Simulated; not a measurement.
# Au5La, a composed functional: a self-consistent calculation at fixed positions

Program: an electronic-structure code (development build), plane waves with its own PAW datasets. The cell is a known structure type with other elements put in, then strained and with its atoms displaced. It was generated, and needn't be a real material.

## Input

Lengths are in Å, energies in eV and positions fractional. Keys for the starting density, mixing and convergence are left out.

```yaml
crystal:
  lattice:
    - [5.561147, -0.002356, 0.06473]
    - [-2.782614, 4.804614, 0.034752]
    - [0.052341, 0.062667, 4.565962]
  atoms:
    - { symbol: Au, position: [0.491371, 0.986668, 0.495965] }
    - { symbol: Au, position: [0.510337, 0.531062, 0.499483] }
    - { symbol: Au, position: [0.995354, 0.510823, 0.521322] }
    - { symbol: Au, position: [0.347488, 0.671031, 0.995158] }
    - { symbol: Au, position: [0.644149, 0.321067, 0.030284] }
    - { symbol: La, position: [0.968854, 0.986046, 0.035216] }
kpoints:
  mp_grid: { grid: [2, 2, 3], shift: [0, 0, 0] }
magnetization:
  spin_polarized: false
scf:
  occupations: { method: fermi_dirac }
hamiltonian:
  pseudopotentials: { kind: paw }
  xc: { preset: r2scan0, exx: 0.359 }
basis:
  ecutwfc: 500
```

## Result

The hybrid ran on the mesh above. Its free energy and density were then corrected to a 4×4×4 mesh, by adding the change that an r2SCAN run showed between the two meshes.

- Free energy: -72063.1306 eV per cell, -12010.5218 eV per atom (its zero depends on the PAW datasets)
- Valence electrons: 106
- k-points at the start of the run: 8
- Spin: not polarised

Electrons near each atom are the smooth valence density's integral over a sphere (radii in Å: Au 1.40, La 1.40). The spheres may overlap, only waves up to 11 Å⁻¹ are summed, and the values aren't ionic charges.

| Atom | Electrons |
|---|---|
| Au 1 | 18.10 |
| Au 2 | 18.09 |
| Au 3 | 17.97 |
| Au 4 | 18.07 |
| Au 5 | 18.02 |
| La 6 | 8.04 |

Long-wave Fourier components of the smooth valence density, as its integral over the cell times exp(-iG·r), in electrons:

| h k l | d, Å | Re | Im |
|---|---|---|---|
| 1 -1 0 | 4.815 | -22.7 | 1.70 |
| 1 0 0 | 4.809 | -27.5 | 1.53 |
| 0 1 0 | 4.802 | -22.6 | 5.67 |
| 0 0 1 | 4.564 | -8.86 | -2.31 |
| 1 0 1 | 3.368 | 4.58 | 2.16 |
| 0 1 1 | 3.355 | 2.92 | -6.32 |
| 1 -1 1 | 3.322 | 3.67 | -1.66 |
| 1 -1 -1 | 3.302 | 8.06 | 1.40 |
| 0 1 -1 | 3.263 | 7.76 | -1.98 |
| 1 0 -1 | 3.256 | -0.23 | -2.58 |
| 2 -1 0 | 2.780 | 13.8 | -0.23 |
| 1 -2 0 | 2.776 | 14.7 | -0.93 |
| 1 1 0 | 2.773 | 13.4 | -1.82 |
| 1 1 1 | 2.408 | 30.3 | 1.88 |

This state isn't known to be the ground state.
